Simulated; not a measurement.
# TeIBi, a composed functional: a self-consistent calculation at fixed positions

Program: an electronic-structure code (development build), plane waves with its own PAW datasets. The cell matches entry 1523008 of the Crystallography Open Database, at 0.972 times its volume per atom.

## Input

Lengths are in Å, energies in eV and positions fractional. Keys for the starting density, mixing and convergence are left out.

```yaml
crystal:
  lattice:
    - [4.304322, 0.0, 0.0]
    - [-2.152161, 3.727656, 0.0]
    - [0.0, 0.0, 6.769452]
  atoms:
    - { symbol: Te, position: [0.6667, 0.3333, 0.4227] }
    - { symbol: I, position: [0.3333, 0.6667, 0.7214] }
    - { symbol: Bi, position: [0.0, 0.0, 0.0] }
kpoints:
  mp_grid: { grid: [5, 5, 3], shift: [0.0, 0.0, 0.0] }
magnetization:
  spin_polarized: false
scf:
  occupations: { method: cold, width: 0.0181 }
  lower_state_search: "off"
hamiltonian:
  pseudopotentials: { kind: paw }
  xc: { exchange: { rpw86: 0.24, b88: 0.76 }, correlation: lyp }
basis:
  ecutwfc: 420
```

## Result

- Free energy: -26976.2771 eV per cell, -8992.0924 eV per atom (its zero depends on the PAW datasets)
- Energy extrapolated to zero smearing: -26976.2771 eV per cell
- Valence electrons: 48
- k-points at the start of the run: 24
- Spin: not polarised

Electrons near each atom are the smooth valence density's integral over a sphere (radii in Å: Te 1.40, I 1.40, Bi 1.40). The spheres may overlap, only waves up to 11 Å⁻¹ are summed, and the values aren't ionic charges.

| Atom | Electrons |
|---|---|
| Te 1 | 14.02 |
| I 2 | 15.04 |
| Bi 3 | 12.68 |

Long-wave Fourier components of the smooth valence density, as its integral over the cell times exp(-iG·r), in electrons:

| h k l | d, Å | Re | Im |
|---|---|---|---|
| 0 0 1 | 6.769 | -2.40 | 8.08 |
| 0 1 0 | 3.728 | -1.87 | 0.66 |
| 1 0 0 | 3.728 | -1.87 | -0.66 |
| 1 -1 0 | 3.728 | -1.88 | 0.66 |
| 0 0 2 | 3.385 | 4.30 | 4.79 |
| 0 1 1 | 3.265 | 0.66 | 3.11 |
| 0 1 -1 | 3.265 | 27.2 | 9.02 |
| 1 0 1 | 3.265 | 27.2 | -9.02 |
| 1 0 -1 | 3.265 | 0.66 | -3.11 |
| 1 -1 1 | 3.265 | 0.67 | 3.10 |
| 1 -1 -1 | 3.265 | 27.2 | 9.02 |
| 1 0 2 | 2.506 | -0.06 | 9.03 |
| 1 0 -2 | 2.506 | 16.2 | 12.5 |
| 0 1 2 | 2.506 | 16.2 | -12.5 |

This state isn't known to be the ground state.
